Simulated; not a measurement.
# LiClO4Bi2, PBEsol: a self-consistent calculation at fixed positions

Program: an electronic-structure code (development build), plane waves with its own PAW datasets. The cell is a known structure type with other elements put in, at an estimated volume, with no exact symmetry. It was generated, and needn't be a real material.

## Input

Lengths are in Å, energies in eV and positions fractional. Keys for the starting density, mixing and convergence are left out.

```yaml
crystal:
  lattice:
    - [3.76265713, -0.01749621, -0.02300763]
    - [-0.01749621, 3.87440888, 0.06183498]
    - [-0.05310675, 0.14272837, 8.64922069]
  atoms:
    - { symbol: Li, position: [0.983388, 0.986112, 0.984991] }
    - { symbol: Cl, position: [0.000604, 0.04161, 0.487792] }
    - { symbol: O, position: [0.489909, 0.057963, 0.849016] }
    - { symbol: O, position: [0.949838, 0.560429, 0.844474] }
    - { symbol: O, position: [0.49515, 0.069945, 0.146151] }
    - { symbol: O, position: [0.965885, 0.425551, 0.150632] }
    - { symbol: Bi, position: [0.560454, 0.467541, 0.716913] }
    - { symbol: Bi, position: [0.550638, 0.477114, 0.300217] }
kpoints:
  mp_grid: { grid: [5, 5, 2], shift: [0.5, 0.0, 0.5] }
magnetization:
  spin_polarized: false
scf:
  occupations: { method: fermi_dirac }
  lower_state_search: "off"
hamiltonian:
  pseudopotentials: { kind: paw }
  xc: pbesol
basis:
  ecutwfc: 420
```

## Result

- Free energy: -27986.5532 eV per cell, -3498.3192 eV per atom (its zero depends on the PAW datasets)
- Energy extrapolated to zero smearing: -27986.4420 eV per cell
- Valence electrons: 64
- k-points at the start of the run: 25
- Spin: not polarised

Electrons near each atom are the smooth valence density's integral over a sphere (radii in Å: Li 1.40, Cl 1.28, O 0.95, Bi 1.40). The spheres may overlap, only waves up to 11 Å⁻¹ are summed, and the values aren't ionic charges.

| Atom | Electrons |
|---|---|
| Li 1 | 2.83 |
| Cl 2 | 6.19 |
| O 3 | 5.59 |
| O 4 | 5.66 |
| O 5 | 5.44 |
| O 6 | 5.48 |
| Bi 7 | 13.27 |
| Bi 8 | 12.83 |

Long-wave Fourier components of the smooth valence density, as its integral over the cell times exp(-iG·r), in electrons:

| h k l | d, Å | Re | Im |
|---|---|---|---|
| 0 0 1 | 8.645 | 2.93 | 0.40 |
| 0 0 2 | 4.323 | -17.5 | 3.01 |
| 0 1 0 | 3.873 | -12.6 | -8.68 |
| 1 0 0 | 3.762 | -11.7 | 8.81 |
| 0 1 1 | 3.578 | -0.19 | -0.81 |
| 0 1 -1 | 3.492 | 5.91 | -0.20 |
| 1 0 -1 | 3.465 | 2.76 | 0.17 |
| 1 0 1 | 3.435 | 1.04 | -0.43 |
| 0 1 2 | 2.932 | 14.8 | 1.99 |
| 0 0 3 | 2.882 | -7.31 | -2.64 |
| 1 0 -2 | 2.855 | 17.1 | -4.23 |
| 0 1 -2 | 2.839 | 21.1 | 2.98 |
| 1 0 2 | 2.821 | 15.8 | -5.31 |
| 1 -1 0 | 2.711 | 2.30 | -11.3 |

This state isn't known to be the ground state.
